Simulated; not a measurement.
# Cs3O8Na2As2, LDA: a self-consistent calculation at fixed positions

Program: an electronic-structure code (development build), plane waves with its own PAW datasets. The cell is a crystal's, with a point defect. It was generated, and needn't be a real material.

## Input

Lengths are in Å, energies in eV and positions fractional. Keys for the starting density, mixing and convergence are left out.

```yaml
crystal:
  lattice:
    - [8.344508, 0.04483, 0.023777]
    - [0.033356, 6.27109, -0.054089]
    - [-0.193607, -0.054304, 6.159215]
  atoms:
    - { symbol: Cs, position: [0.487275, 0.250658, 0.716645] }
    - { symbol: O, position: [0.157986, 0.763874, 0.987019] }
    - { symbol: O, position: [0.827409, 0.220989, 0.968768] }
    - { symbol: Cs, position: [0.175142, 0.233589, 0.15247] }
    - { symbol: Cs, position: [0.809553, 0.718173, 0.800533] }
    - { symbol: Na, position: [0.012075, 0.748589, 0.304852] }
    - { symbol: Na, position: [0.976077, 0.215891, 0.696586] }
    - { symbol: O, position: [0.148451, 0.5398, 0.658069] }
    - { symbol: O, position: [0.835383, 0.028393, 0.347884] }
    - { symbol: O, position: [0.843755, 0.41899, 0.401645] }
    - { symbol: O, position: [0.158042, 0.955043, 0.638396] }
    - { symbol: O, position: [0.456539, 0.74688, 0.784738] }
    - { symbol: O, position: [0.557107, 0.216976, 0.195139] }
    - { symbol: As, position: [0.241953, 0.760829, 0.774548] }
    - { symbol: As, position: [0.777826, 0.275134, 0.227299] }
kpoints:
  mp_grid: { grid: [2, 3, 3], shift: [0.0, 0.5, 0.5] }
magnetization:
  spin_polarized: false
scf:
  occupations: { method: fermi_dirac }
  lower_state_search: "off"
hamiltonian:
  pseudopotentials: { kind: paw }
  xc: lda
basis:
  ecutwfc: 420
```

## Result

- Free energy: -33436.2049 eV per cell, -2229.0803 eV per atom (its zero depends on the PAW datasets)
- Energy extrapolated to zero smearing: -33436.0581 eV per cell
- Valence electrons: 123
- k-points at the start of the run: 10
- Spin: not polarised

Electrons near each atom are the smooth valence density's integral over a sphere (radii in Å: Cs 1.40, O 0.95, Na 1.40, As 1.40). The spheres may overlap, only waves up to 11 Å⁻¹ are summed, and the values aren't ionic charges.

| Atom | Electrons |
|---|---|
| Cs 1 | 6.68 |
| O 2 | 6.00 |
| O 3 | 5.72 |
| Cs 4 | 6.67 |
| Cs 5 | 6.68 |
| Na 6 | 8.30 |
| Na 7 | 8.47 |
| O 8 | 5.65 |
| O 9 | 5.61 |
| O 10 | 5.99 |
| O 11 | 5.78 |
| O 12 | 5.57 |
| O 13 | 5.47 |
| As 14 | 17.54 |
| As 15 | 17.04 |

Long-wave Fourier components of the smooth valence density, as its integral over the cell times exp(-iG·r), in electrons:

| h k l | d, Å | Re | Im |
|---|---|---|---|
| 1 0 0 | 8.341 | 26.2 | 1.12 |
| 0 1 0 | 6.270 | 3.16 | -7.00 |
| 0 0 1 | 6.159 | 2.64 | 10.5 |
| 1 1 0 | 5.037 | 34.4 | 1.28 |
| 1 0 -1 | 5.023 | -37.0 | 3.80 |
| 1 -1 0 | 4.988 | -32.8 | -6.35 |
| 1 0 1 | 4.889 | 23.6 | -7.77 |
| 0 1 -1 | 4.432 | 28.7 | 0.57 |
| 0 1 1 | 4.356 | -25.7 | 0.02 |
| 2 0 0 | 4.170 | -14.2 | 2.38 |
| 1 1 -1 | 3.960 | -5.45 | -1.76 |
| 1 -1 -1 | 3.882 | 4.58 | 0.31 |
| 1 -1 1 | 3.870 | -14.9 | 1.93 |
| 1 1 1 | 3.841 | 16.9 | 2.19 |

This state isn't known to be the ground state.
